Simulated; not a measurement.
# GdS2Rb, revPBE +U with spin-orbit coupling: a self-consistent calculation at fixed positions

Program: an electronic-structure code (development build), plane waves with its own PAW datasets. The cell is strained, with displaced atoms. It was generated, and needn't be a real material.

## Input

Lengths are in Å, energies in eV and positions fractional. Keys for the starting density, mixing and convergence are left out.

```yaml
crystal:
  lattice:
    - [2.08779, 3.456206, -0.019284]
    - [-2.003738, 3.407679, -0.049686]
    - [-1.975292, 1.045758, 7.505747]
  atoms:
    - { symbol: Gd, position: [0.522569, 0.976963, 0.502011], spin: 7, spin_axis: [0.2712, -0.75636, -0.59528] }
    - { symbol: S, position: [0.23921, 0.5522, 0.689202] }
    - { symbol: S, position: [0.781388, 0.473077, 0.302017] }
    - { symbol: Rb, position: [0.00587, 0.9947, 0.993324] }
kpoints:
  mp_grid: { grid: [5, 5, 3], shift: [0.0, 0.0, 0.5] }
magnetization:
  noncollinear: true
  spin_orbit: true
scf:
  occupations: { method: fermi_dirac }
hamiltonian:
  pseudopotentials: { kind: paw_fr }
  xc: revpbe
  hubbard:
    projectors: all-electron-ortho-atomic
    sites: [{ species: Gd, l: f, u_eff: 6.9 }]
basis:
  ecutwfc: 420
```

## Result

- Free energy: -14438.8598 eV per cell, -3609.7149 eV per atom (its zero depends on the PAW datasets)
- Energy extrapolated to zero smearing: -14438.8598 eV per cell
- Valence electrons: 39
- k-points at the start of the run: 75
- Spin: spinor wavefunctions
- Total spin moment of the cell: about (1.9, -5.3, -4.1) μB

Electrons near each atom are the smooth valence density's integral over a sphere (radii in Å: Gd 1.40, S 1.32, Rb 1.40). The spheres may overlap, only waves up to 11 Å⁻¹ are summed, and the values aren't ionic charges. The spin moments are the program's own, under a smooth weight round each atom that overlaps its neighbours', so an atom can show some of a neighbour's spin and they needn't add up to the total.

| Atom | Electrons | Spin moment (x, y, z), μB |
|---|---|---|
| Gd 1 | 15.70 | 1.81, -5.05, -3.97 |
| S 2 | 5.47 | 0.00, 0.01, 0.01 |
| S 3 | 5.43 | -0.01, 0.01, 0.01 |
| Rb 4 | 7.50 | 0.00, 0.00, 0.00 |

Eigenvalues of the Hubbard occupation matrices (spin and orbital together):

- Gd 1 4f: 0.00 0.00 0.00 0.00 0.01 0.01 0.01 1.00 1.00 1.00 1.00 1.00 1.00 1.00

Long-wave Fourier components of the smooth valence density, as its integral over the cell times exp(-iG·r), in electrons:

| h k l | d, Å | Re | Im |
|---|---|---|---|
| 0 0 1 | 7.531 | -12.2 | 0.40 |
| 0 0 2 | 3.765 | 11.9 | -0.18 |
| 1 0 0 | 3.510 | -5.64 | 1.41 |
| 0 1 1 | 3.424 | -5.78 | -1.20 |
| 1 1 0 | 3.402 | -5.79 | -0.17 |
| 1 0 -1 | 3.385 | 9.74 | -1.27 |
| 0 1 0 | 3.345 | 9.71 | 2.30 |
| 1 1 1 | 3.264 | 9.76 | 0.79 |
| 1 0 1 | 3.010 | 19.4 | -1.75 |
| 1 1 -1 | 2.959 | 19.0 | -0.85 |
| 0 1 2 | 2.930 | 18.8 | 1.56 |
| 1 0 -2 | 2.788 | -3.36 | 0.38 |
| 0 1 -1 | 2.787 | -3.19 | -1.86 |
| 1 1 2 | 2.706 | -3.42 | 0.27 |

This state isn't known to be the ground state.
